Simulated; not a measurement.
# O4Zr2Re2, PBE with spin-orbit coupling: a self-consistent calculation at fixed positions

Program: an electronic-structure code (development build), plane waves with its own PAW datasets. The cell is a known structure type with other elements put in, at an estimated volume. It was generated, and needn't be a real material.

## Input

Lengths are in Å, energies in eV and positions fractional. Keys for the starting density, mixing and convergence are left out.

```yaml
crystal:
  lattice:
    - [1.52505416, 2.64146786, 0.0]
    - [-1.52505416, 2.64146786, 0.0]
    - [0.0, 0.0, 11.54729244]
  atoms:
    - { symbol: O, position: [0.3333, 0.3334, 0.0851] }
    - { symbol: O, position: [0.6666, 0.6667, 0.5851] }
    - { symbol: O, position: [0.3333, 0.3334, 0.4149] }
    - { symbol: O, position: [0.6667, 0.6667, 0.9149] }
    - { symbol: Zr, position: [0.0, 0.0, 0.0] }
    - { symbol: Zr, position: [0.0, 0.0, 0.5] }
    - { symbol: Re, position: [0.3333, 0.3334, 0.25], spin: 2, spin_axis: [0.0, 0.0, 1.0] }
    - { symbol: Re, position: [0.6666, 0.6667, 0.75], spin: 2, spin_axis: [0.0, 0.0, 1.0] }
kpoints:
  mp_grid: { grid: [7, 7, 2], shift: [0.0, 0.0, 0.0] }
magnetization:
  noncollinear: true
  spin_orbit: true
scf:
  occupations: { method: fermi_dirac }
hamiltonian:
  pseudopotentials: { kind: paw_fr }
  xc: pbe
basis:
  ecutwfc: 420
```

## Result

- Free energy: -32428.6119 eV per cell, -4053.5765 eV per atom (its zero depends on the PAW datasets)
- Energy extrapolated to zero smearing: -32428.5033 eV per cell
- Valence electrons: 78
- k-points at the start of the run: 98
- Spin: spinor wavefunctions
- Total spin moment of the cell: about (0.0, 0.0, 0.1) μB

Electrons near each atom are the smooth valence density's integral over a sphere (radii in Å: O 0.95, Zr 1.40, Re 1.40). The spheres may overlap, only waves up to 11 Å⁻¹ are summed, and the values aren't ionic charges. The spin moments are the program's own, under a smooth weight round each atom that overlaps its neighbours', so an atom can show some of a neighbour's spin and they needn't add up to the total.

| Atom | Electrons | Spin moment (x, y, z), μB |
|---|---|---|
| O 1 | 6.03 | 0.00, 0.00, 0.01 |
| O 2 | 6.03 | 0.00, 0.00, 0.01 |
| O 3 | 6.03 | 0.00, 0.00, 0.01 |
| O 4 | 6.03 | 0.00, 0.00, 0.01 |
| Zr 5 | 11.19 | 0.00, 0.00, 0.00 |
| Zr 6 | 11.19 | 0.00, 0.00, 0.00 |
| Re 7 | 13.91 | 0.00, 0.00, 0.03 |
| Re 8 | 13.91 | 0.00, 0.00, 0.03 |

Long-wave Fourier components of the smooth valence density, as its integral over the cell times exp(-iG·r), in electrons:

| h k l | d, Å | Re | Im |
|---|---|---|---|
| 0 0 2 | 5.774 | 4.51 | 0.00 |
| 0 0 4 | 2.887 | 18.3 | 0.00 |
| 0 1 0 | 2.642 | -4.88 | 0.00 |
| 1 0 0 | 2.642 | -4.88 | 0.00 |
| 1 1 0 | 2.642 | -4.88 | 0.00 |
| 0 1 1 | 2.575 | -18.7 | 0.01 |
| 0 1 -1 | 2.575 | 18.7 | -0.01 |
| 1 0 1 | 2.575 | -18.7 | 0.00 |
| 1 0 -1 | 2.575 | 18.7 | 0.01 |
| 1 1 1 | 2.575 | 18.7 | 0.00 |
| 1 1 -1 | 2.575 | -18.7 | 0.00 |
| 0 1 2 | 2.402 | 11.4 | 0.00 |
| 0 1 -2 | 2.402 | 11.4 | 0.00 |
| 1 0 2 | 2.402 | 11.4 | 0.00 |

This state isn't known to be the ground state.
